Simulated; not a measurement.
# F4Co2, a composed functional: a self-consistent calculation at fixed positions

Program: an electronic-structure code (development build), plane waves with its own PAW datasets. The cell is a known structure type with other elements put in, at an estimated volume. It was generated, and needn't be a real material.

## Input

Lengths are in Å, energies in eV and positions fractional. Keys for the starting density, mixing and convergence are left out.

```yaml
crystal:
  lattice:
    - [4.622347, 0.0, 0.0]
    - [0.0, 4.622347, 0.0]
    - [0.0, 0.0, 3.06546]
  atoms:
    - { symbol: F, position: [0.30369, 0.30369, 0.0] }
    - { symbol: F, position: [0.19631, 0.80369, 0.5] }
    - { symbol: F, position: [0.69631, 0.69631, 0.0] }
    - { symbol: F, position: [0.80369, 0.19631, 0.5] }
    - { symbol: Co, position: [0.0, 0.0, 0.0], spin: 3.0 }
    - { symbol: Co, position: [0.5, 0.5, 0.5], spin: -3.0 }
kpoints:
  mp_grid: { grid: [4, 4, 6], shift: [0, 0, 0] }
magnetization:
  spin_polarized: true
scf:
  occupations: { method: fermi_dirac }
hamiltonian:
  pseudopotentials: { kind: paw }
  xc:
    exchange: pbe
    correlation: pbe
    exx: { coeff: 0.259, omega: 0.157 }
basis:
  ecutwfc: 420
```

## Result

- Free energy: -13484.4575 eV per cell, -2247.4096 eV per atom (its zero depends on the PAW datasets)
- Energy extrapolated to zero smearing: -13484.4575 eV per cell
- Valence electrons: 62
- k-points at the start of the run: 28
- Spin: collinear
- Total spin moment of the cell: about 0.0 μB

Electrons near each atom are the smooth valence density's integral over a sphere (radii in Å: F 0.96, Co 1.39). The spheres may overlap, only waves up to 11 Å⁻¹ are summed, and the values aren't ionic charges. The spin moments are the program's own, from other spheres that don't overlap.

| Atom | Electrons | Spin moment, μB |
|---|---|---|
| F 1 | 6.81 | -0.03 |
| F 2 | 6.81 | 0.03 |
| F 3 | 6.81 | -0.03 |
| F 4 | 6.81 | 0.03 |
| Co 5 | 16.68 | 2.63 |
| Co 6 | 16.68 | -2.63 |

Long-wave Fourier components of the smooth valence density, as its integral over the cell times exp(-iG·r), in electrons:

| h k l | d, Å | Re | Im |
|---|---|---|---|
| 1 1 0 | 3.268 | 28.3 | 0.00 |
| 1 -1 0 | 3.268 | 28.3 | 0.00 |
| 0 1 1 | 2.555 | 16.2 | 0.00 |
| 0 1 -1 | 2.555 | 16.2 | 0.00 |
| 1 0 1 | 2.555 | 16.2 | 0.00 |
| 1 0 -1 | 2.555 | 16.2 | 0.00 |
| 0 2 0 | 2.311 | 7.13 | 0.00 |
| 2 0 0 | 2.311 | 7.13 | 0.00 |
| 1 1 1 | 2.236 | -16.0 | 0.00 |
| 1 1 -1 | 2.236 | -16.0 | 0.00 |
| 1 -1 1 | 2.236 | 16.0 | 0.00 |
| 1 -1 -1 | 2.236 | 16.0 | 0.00 |
| 1 2 0 | 2.067 | 9.82 | 0.00 |
| 1 -2 0 | 2.067 | -9.82 | 0.00 |

This state isn't known to be the ground state.
